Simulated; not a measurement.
# Rh3KB2, a composed functional: a self-consistent calculation at fixed positions

Program: an electronic-structure code (development build), plane waves with its own PAW datasets. The cell is a known structure type with other elements put in, then strained and with its atoms displaced. It was generated, and needn't be a real material.

## Input

Lengths are in Å, energies in eV and positions fractional. Keys for the starting density, mixing and convergence are left out.

```yaml
crystal:
  lattice:
    - [5.87422, -0.010714, 0.050929]
    - [-2.946389, 5.044435, -0.030682]
    - [0.026781, -0.003168, 3.096915]
  atoms:
    - { symbol: Rh, position: [0.485877, 0.99046, 0.976225] }
    - { symbol: Rh, position: [0.50228, 0.510141, 0.017082] }
    - { symbol: Rh, position: [0.990735, 0.502839, 0.99732] }
    - { symbol: K, position: [0.995591, 0.982491, 0.485855] }
    - { symbol: B, position: [0.341405, 0.67449, 0.461109] }
    - { symbol: B, position: [0.679053, 0.347473, 0.468341] }
kpoints:
  mp_grid: { grid: [4, 4, 6], shift: [0.0, 0.0, 0.5] }
magnetization:
  spin_polarized: false
scf:
  occupations: { method: fermi_dirac }
  lower_state_search: "off"
hamiltonian:
  pseudopotentials: { kind: paw }
  xc: { exchange: r2scan, correlation: pbe }
basis:
  ecutwfc: 500
```

## Result

- Free energy: -21100.4792 eV per cell, -3516.7465 eV per atom (its zero depends on the PAW datasets)
- Energy extrapolated to zero smearing: -21100.4396 eV per cell
- Valence electrons: 66
- k-points at the start of the run: 48
- Spin: not polarised

Electrons near each atom are the smooth valence density's integral over a sphere (radii in Å: Rh 1.40, K 1.40, B 1.15). The spheres may overlap, only waves up to 11 Å⁻¹ are summed, and the values aren't ionic charges.

| Atom | Electrons |
|---|---|
| Rh 1 | 16.28 |
| Rh 2 | 16.30 |
| Rh 3 | 16.31 |
| K 4 | 7.94 |
| B 5 | 2.78 |
| B 6 | 2.72 |

Long-wave Fourier components of the smooth valence density, as its integral over the cell times exp(-iG·r), in electrons:

| h k l | d, Å | Re | Im |
|---|---|---|---|
| 1 -1 0 | 5.083 | -9.47 | -1.38 |
| 1 0 0 | 5.067 | -9.40 | 0.11 |
| 0 1 0 | 5.039 | -9.57 | 2.97 |
| 0 0 1 | 3.097 | 24.8 | -0.52 |
| 2 -1 0 | 2.937 | -3.20 | -1.02 |
| 1 -2 0 | 2.921 | -3.30 | -0.60 |
| 1 1 0 | 2.912 | -3.19 | -2.50 |
| 1 -1 1 | 2.663 | -12.9 | -2.94 |
| 1 0 1 | 2.659 | -12.7 | -0.70 |
| 0 1 -1 | 2.641 | -13.0 | -1.36 |
| 0 1 1 | 2.636 | -12.8 | 2.97 |
| 1 0 -1 | 2.626 | -12.8 | 0.05 |
| 1 -1 -1 | 2.626 | -12.9 | 2.58 |
| 2 -2 0 | 2.541 | 30.4 | 2.12 |

This state isn't known to be the ground state.
